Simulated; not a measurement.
# Rb2NaCrF6, PBE: a self-consistent calculation at fixed positions

Program: an electronic-structure code (development build), plane waves with its own PAW datasets. The cell is disordered. It was generated, and needn't be a real material.

## Input

Lengths are in Å, energies in eV and positions fractional. Keys for the starting density, mixing and convergence are left out.

```yaml
crystal:
  lattice:
    - [5.149058, -0.095982, 0.752343]
    - [0.294516, 5.82555, 1.093328]
    - [0.099567, 0.080313, 5.647739]
  atoms:
    - { symbol: Rb, position: [0.021632, 0.539105, 0.422462] }
    - { symbol: Rb, position: [0.186705, 0.064643, 0.915422] }
    - { symbol: Na, position: [0.501337, 0.904496, 0.401959] }
    - { symbol: Cr, position: [0.630038, 0.437216, 0.946006] }
    - { symbol: F, position: [0.591951, 0.296349, 0.627353] }
    - { symbol: F, position: [0.043873, 0.587543, 0.936903] }
    - { symbol: F, position: [0.936511, 0.946247, 0.580132] }
    - { symbol: F, position: [0.873213, 0.139227, 0.340424] }
    - { symbol: F, position: [0.698529, 0.768632, 0.029126] }
    - { symbol: F, position: [0.592827, 0.296014, 0.334811] }
kpoints:
  mp_grid: { grid: [4, 3, 4], shift: [0.5, 0.5, 0.0] }
magnetization:
  spin_polarized: false
scf:
  occupations: { method: fermi_dirac }
  lower_state_search: "off"
hamiltonian:
  pseudopotentials: { kind: paw }
  xc: pbe
basis:
  ecutwfc: 420
```

## Result

- Free energy: -16242.0877 eV per cell, -1624.2088 eV per atom (its zero depends on the PAW datasets)
- Energy extrapolated to zero smearing: -16241.8489 eV per cell
- Valence electrons: 83
- k-points at the start of the run: 24
- Spin: not polarised

Electrons near each atom are the smooth valence density's integral over a sphere (radii in Å: Rb 1.40, Na 1.40, Cr 1.40, F 0.96). The spheres may overlap, only waves up to 11 Å⁻¹ are summed, and the values aren't ionic charges.

| Atom | Electrons |
|---|---|
| Rb 1 | 7.50 |
| Rb 2 | 7.49 |
| Na 3 | 8.19 |
| Cr 4 | 12.79 |
| F 5 | 6.71 |
| F 6 | 6.64 |
| F 7 | 6.65 |
| F 8 | 6.69 |
| F 9 | 6.65 |
| F 10 | 6.73 |

Long-wave Fourier components of the smooth valence density, as the integral over the cell of the density times exp(-iG·r), in electrons:

| h k l | d, Å | Re | Im |
|---|---|---|---|
| 0 1 0 | 5.814 | -3.24 | -6.69 |
| 0 0 1 | 5.471 | 0.33 | -2.17 |
| 1 0 0 | 5.134 | -2.71 | 20.5 |
| 0 1 1 | 4.433 | -14.7 | 2.53 |
| 1 0 1 | 4.068 | 2.78 | 2.13 |
| 1 1 0 | 3.900 | 8.23 | 3.08 |
| 1 -1 0 | 3.799 | -1.99 | -14.2 |
| 0 1 -1 | 3.649 | -13.7 | 10.6 |
| 1 1 1 | 3.624 | -5.33 | -7.14 |
| 1 0 -1 | 3.486 | -5.36 | -3.33 |
| 1 -1 -1 | 3.139 | 0.16 | -17.8 |
| 1 -1 1 | 3.103 | 22.8 | -1.29 |
| 0 2 0 | 2.907 | 6.61 | 8.31 |
| 1 1 -1 | 2.861 | -2.65 | -13.8 |

This state isn't known to be the ground state. Spin polarisation was switched off, and a magnetic state may lie much lower.
